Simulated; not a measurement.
# PSe6AgF2, a composed functional: a self-consistent calculation at fixed positions

Program: an electronic-structure code (development build), plane waves with its own PAW datasets. The cell is a known structure type with other elements put in, at an estimated volume. It was generated, and needn't be a real material.

## Input

Lengths are in Å, energies in eV and positions fractional. Keys for the starting density, mixing and convergence are left out.

```yaml
crystal:
  lattice:
    - [6.205237, 0.0, 0.0]
    - [3.102619, -5.392965, 0.0]
    - [1.977407, 0.0, -6.541245]
  atoms:
    - { symbol: P, position: [0.327, 0.346, 0.0] }
    - { symbol: Se, position: [0.3872, 0.6594, 0.7402] }
    - { symbol: Se, position: [0.9534, 0.6594, 0.2598] }
    - { symbol: Ag, position: [0.668, 0.664, 0.0] }
    - { symbol: Se, position: [0.7231, 0.0476, 0.7484] }
    - { symbol: Se, position: [0.2293, 0.0476, 0.2516] }
    - { symbol: F, position: [0.0511, 0.0, 0.8354] }
    - { symbol: F, position: [0.9489, 0.0, 0.1646] }
    - { symbol: Se, position: [0.5641, 0.3214, 0.2547] }
    - { symbol: Se, position: [0.1145, 0.3214, 0.7453] }
kpoints:
  mp_grid: { grid: [4, 4, 3], shift: [0.0, 0.0, 0.5] }
magnetization:
  spin_polarized: false
scf:
  occupations: { method: fermi_dirac, width: 0.1325 }
  lower_state_search: "off"
hamiltonian:
  pseudopotentials: { kind: paw }
  xc: { exchange: rpbe, correlation: lyp }
basis:
  ecutwfc: 420
```

## Result

- Free energy: -42820.2555 eV per cell, -4282.0256 eV per atom (its zero depends on the PAW datasets)
- Energy extrapolated to zero smearing: -42820.0542 eV per cell
- Valence electrons: 134
- k-points at the start of the run: 17
- Spin: not polarised

Electrons near each atom are the smooth valence density's integral over a sphere (radii in Å: P 1.39, Se 1.40, Ag 1.40, F 0.96). The spheres may overlap, only waves up to 11 Å⁻¹ are summed, and the values aren't ionic charges.

| Atom | Electrons |
|---|---|
| P 1 | 4.48 |
| Se 2 | 14.77 |
| Se 3 | 14.77 |
| Ag 4 | 17.95 |
| Se 5 | 14.77 |
| Se 6 | 14.77 |
| F 7 | 6.65 |
| F 8 | 6.65 |
| Se 9 | 14.76 |
| Se 10 | 14.76 |

Long-wave Fourier components of the smooth valence density, as its integral over the cell times exp(-iG·r), in electrons:

| h k l | d, Å | Re | Im |
|---|---|---|---|
| 0 0 1 | 6.541 | 24.9 | 0.00 |
| 0 1 0 | 5.393 | 1.81 | 1.39 |
| 1 0 0 | 5.203 | 2.28 | 2.42 |
| 1 1 0 | 5.203 | 2.28 | -2.42 |
| 1 0 1 | 4.692 | 0.19 | 6.87 |
| 1 1 1 | 4.692 | 0.19 | -6.87 |
| 0 1 1 | 4.161 | -2.24 | 10.1 |
| 0 1 -1 | 4.161 | -2.24 | 10.1 |
| 1 0 -1 | 3.647 | -5.79 | 14.8 |
| 1 1 -1 | 3.647 | -5.79 | -14.8 |
| 0 0 2 | 3.271 | -57.8 | 0.00 |
| 1 0 2 | 3.152 | -10.5 | 18.1 |
| 1 1 2 | 3.152 | -10.5 | -18.1 |
| 1 2 0 | 3.076 | 23.4 | 0.34 |

This state isn't known to be the ground state.
